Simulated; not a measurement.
# BeRu, a composed functional: a self-consistent calculation at fixed positions

Program: an electronic-structure code (development build), plane waves with its own PAW datasets. The cell is a known structure type with other elements put in, then strained and with its atoms displaced. It was generated, and needn't be a real material.

## Input

Lengths are in Å, energies in eV and positions fractional. Keys for the starting density, mixing and convergence are left out.

```yaml
crystal:
  lattice:
    - [2.697657, 0.00859, -0.008611]
    - [0.00859, 2.857202, 0.049157]
    - [-0.008611, 0.049157, 2.743632]
  atoms:
    - { symbol: Be, position: [0.989737, 0.992106, 0.011142] }
    - { symbol: Ru, position: [0.530536, 0.490107, 0.489792] }
kpoints:
  mp_grid: { grid: [7, 6, 7], shift: [0.0, 0.5, 0.0] }
magnetization:
  spin_polarized: false
scf:
  occupations: { method: fermi_dirac }
  lower_state_search: "off"
hamiltonian:
  pseudopotentials: { kind: paw }
  xc: { exchange: r2scan, correlation: pbe }
basis:
  ecutwfc: 500
```

## Result

- Free energy: -5983.5949 eV per cell, -2991.7975 eV per atom (its zero depends on the PAW datasets)
- Energy extrapolated to zero smearing: -5983.5684 eV per cell
- Valence electrons: 18
- k-points at the start of the run: 147
- Spin: not polarised

Electrons near each atom are the smooth valence density's integral over a sphere (radii in Å: Be 1.31, Ru 1.40). The spheres may overlap, only waves up to 11 Å⁻¹ are summed, and the values aren't ionic charges.

| Atom | Electrons |
|---|---|
| Be 1 | 2.61 |
| Ru 2 | 15.46 |

Long-wave Fourier components of the smooth valence density, as its integral over the cell times exp(-iG·r), in electrons:

| h k l | d, Å | Re | Im |
|---|---|---|---|
| 0 1 0 | 2.856 | -8.68 | -0.55 |
| 0 0 1 | 2.742 | -8.34 | -0.62 |
| 1 0 0 | 2.698 | -8.07 | 1.72 |
| 0 1 1 | 2.014 | 5.83 | 0.72 |
| 1 1 0 | 1.967 | 5.57 | -0.71 |
| 1 -1 0 | 1.955 | 5.36 | -1.37 |
| 0 1 -1 | 1.944 | 5.47 | 0.00 |
| 1 0 -1 | 1.929 | 5.22 | -1.34 |
| 1 0 1 | 1.917 | 5.29 | -0.67 |
| 1 -1 -1 | 1.614 | -3.64 | 1.17 |
| 1 1 1 | 1.613 | -3.82 | 0.24 |
| 1 1 -1 | 1.584 | -3.60 | 0.67 |
| 1 -1 1 | 1.571 | -3.53 | 0.66 |
| 0 2 0 | 1.428 | 2.61 | 0.33 |

This state isn't known to be the ground state.
